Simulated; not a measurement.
# Ta2Ga6, a composed functional: a self-consistent calculation at fixed positions

Program: an electronic-structure code (development build), plane waves with its own PAW datasets. The cell is a slab in vacuum. It was generated, and needn't be a real material.

## Input

Lengths are in Å, energies in eV and positions fractional. Keys for the starting density, mixing and convergence are left out.

```yaml
crystal:
  lattice:
    - [5.217896, 0.0, 0.0]
    - [-0.468853, 4.8086, 0.0]
    - [0.0, 0.0, 19.38835172]
  atoms:
    - { symbol: Ta, position: [0.249819, 0.124913, 0.43890629] }
    - { symbol: Ta, position: [0.73978, 0.387893, 0.56159244] }
    - { symbol: Ga, position: [0.998608, 0.621347, 0.44262797] }
    - { symbol: Ga, position: [0.484078, 0.908971, 0.55639117] }
    - { symbol: Ga, position: [0.488278, 0.630381, 0.43985134] }
    - { symbol: Ga, position: [0.013228, 0.894908, 0.55572649] }
    - { symbol: Ga, position: [0.759738, 0.141348, 0.43840756] }
    - { symbol: Ga, position: [0.263269, 0.423674, 0.55350798] }
kpoints:
  mp_grid: { grid: [4, 4, 1], shift: [0.5, 0.0, 0.0] }
magnetization:
  spin_polarized: false
scf:
  occupations: { method: gaussian, width: 0.0219 }
  lower_state_search: "off"
hamiltonian:
  pseudopotentials: { kind: paw }
  xc: { exchange: r2scan, correlation: pbesol }
efield:
  axis: 3
  dipole_correction: true
basis:
  ecutwfc: 500
```

## Result

- Free energy: -42680.7418 eV per cell, -5335.0927 eV per atom (its zero depends on the PAW datasets)
- Energy extrapolated to zero smearing: -42680.7417 eV per cell
- Valence electrons: 104
- k-points at the start of the run: 8
- Spin: not polarised

Electrons near each atom are the smooth valence density's integral over a sphere (radii in Å: Ta 1.40, Ga 1.40). The spheres may overlap, only waves up to 11 Å⁻¹ are summed, and the values aren't ionic charges.

| Atom | Electrons |
|---|---|
| Ta 1 | 11.26 |
| Ta 2 | 11.21 |
| Ga 3 | 12.33 |
| Ga 4 | 12.33 |
| Ga 5 | 12.29 |
| Ga 6 | 12.28 |
| Ga 7 | 12.32 |
| Ga 8 | 12.44 |

Long-wave Fourier components of the smooth valence density, as its integral over the cell times exp(-iG·r), in electrons:

| h k l | d, Å | Re | Im |
|---|---|---|---|
| 0 0 1 | 19.388 | -95.8 | -0.99 |
| 0 0 2 | 9.694 | 73.4 | 1.53 |
| 0 0 3 | 6.463 | -42.2 | -1.36 |
| 1 0 0 | 5.193 | -0.87 | -2.82 |
| 1 0 1 | 5.016 | 1.75 | 2.13 |
| 1 0 -1 | 5.016 | -0.31 | 3.51 |
| 0 0 4 | 4.847 | 9.16 | 0.45 |
| 0 1 0 | 4.809 | -0.82 | 1.63 |
| 0 1 1 | 4.667 | 0.32 | -0.98 |
| 0 1 -1 | 4.667 | 1.30 | -2.47 |
| 1 0 2 | 4.578 | -2.50 | -1.51 |
| 1 0 -2 | 4.578 | 1.87 | -4.08 |
| 0 1 2 | 4.308 | 0.10 | 0.30 |
| 0 1 -2 | 4.308 | -1.61 | 3.48 |

This state isn't known to be the ground state.
